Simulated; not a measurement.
# O6WBa2Ni, r2SCAN: a self-consistent calculation at fixed positions

Program: an electronic-structure code (development build), plane waves with its own PAW datasets. The cell is strained, with displaced atoms. It was generated, and needn't be a real material.

## Input

Lengths are in Å, energies in eV and positions fractional. Keys for the starting density, mixing and convergence are left out.

```yaml
crystal:
  lattice:
    - [-0.047471, 3.899828, 4.020615]
    - [4.056276, -0.05283, 4.025975]
    - [4.026399, 3.875311, -0.022953]
  atoms:
    - { symbol: O, position: [0.773189, 0.215586, 0.242817] }
    - { symbol: O, position: [0.214314, 0.779232, 0.26516] }
    - { symbol: O, position: [0.21015, 0.794712, 0.758165] }
    - { symbol: O, position: [0.764596, 0.214706, 0.789837] }
    - { symbol: O, position: [0.229481, 0.245412, 0.751975] }
    - { symbol: O, position: [0.748035, 0.763601, 0.254665] }
    - { symbol: W, position: [0.011519, 0.011966, 0.987327] }
    - { symbol: Ba, position: [0.257672, 0.23786, 0.239438] }
    - { symbol: Ba, position: [0.751154, 0.720951, 0.741022] }
    - { symbol: Ni, position: [0.503523, 0.473638, 0.511145] }
kpoints:
  mp_grid: { grid: [4, 4, 4], shift: [0.0, 0.5, 0.5] }
magnetization:
  spin_polarized: false
scf:
  occupations: { method: gaussian, width: 0.0296 }
  lower_state_search: "off"
hamiltonian:
  pseudopotentials: { kind: paw }
  xc: r2scan
basis:
  ecutwfc: 500
```

## Result

- Free energy: -31590.4737 eV per cell, -3159.0474 eV per atom (its zero depends on the PAW datasets)
- Energy extrapolated to zero smearing: -31590.4711 eV per cell
- Valence electrons: 88
- k-points at the start of the run: 32
- Spin: not polarised

Electrons near each atom are the smooth valence density's integral over a sphere (radii in Å: O 0.95, W 1.40, Ba 1.40, Ni 1.38). The spheres may overlap, only waves up to 11 Å⁻¹ are summed, and the values aren't ionic charges.

| Atom | Electrons |
|---|---|
| O 1 | 5.82 |
| O 2 | 5.79 |
| O 3 | 5.83 |
| O 4 | 5.92 |
| O 5 | 5.86 |
| O 6 | 5.72 |
| W 7 | 14.33 |
| Ba 8 | 7.43 |
| Ba 9 | 7.44 |
| Ni 10 | 17.42 |

Long-wave Fourier components of the smooth valence density, as its integral over the cell times exp(-iG·r), in electrons:

| h k l | d, Å | Re | Im |
|---|---|---|---|
| 0 1 0 | 4.657 | -0.54 | -3.37 |
| 1 0 0 | 4.647 | -1.37 | -0.03 |
| 0 0 1 | 4.610 | -4.26 | 1.61 |
| 1 1 1 | 4.574 | -2.01 | -1.64 |
| 0 1 1 | 4.064 | 24.5 | -2.30 |
| 1 1 0 | 4.035 | 24.0 | 0.36 |
| 1 0 1 | 3.913 | 24.2 | 0.43 |
| 1 0 -1 | 2.870 | 17.4 | -0.17 |
| 1 2 1 | 2.857 | 17.1 | 3.53 |
| 1 -1 0 | 2.847 | 18.4 | -3.61 |
| 0 1 -1 | 2.819 | 17.0 | 0.65 |
| 2 1 1 | 2.799 | 17.1 | 0.53 |
| 1 1 2 | 2.792 | 17.1 | 3.55 |
| 1 -1 -1 | 2.455 | -8.28 | 1.15 |

This state isn't known to be the ground state.
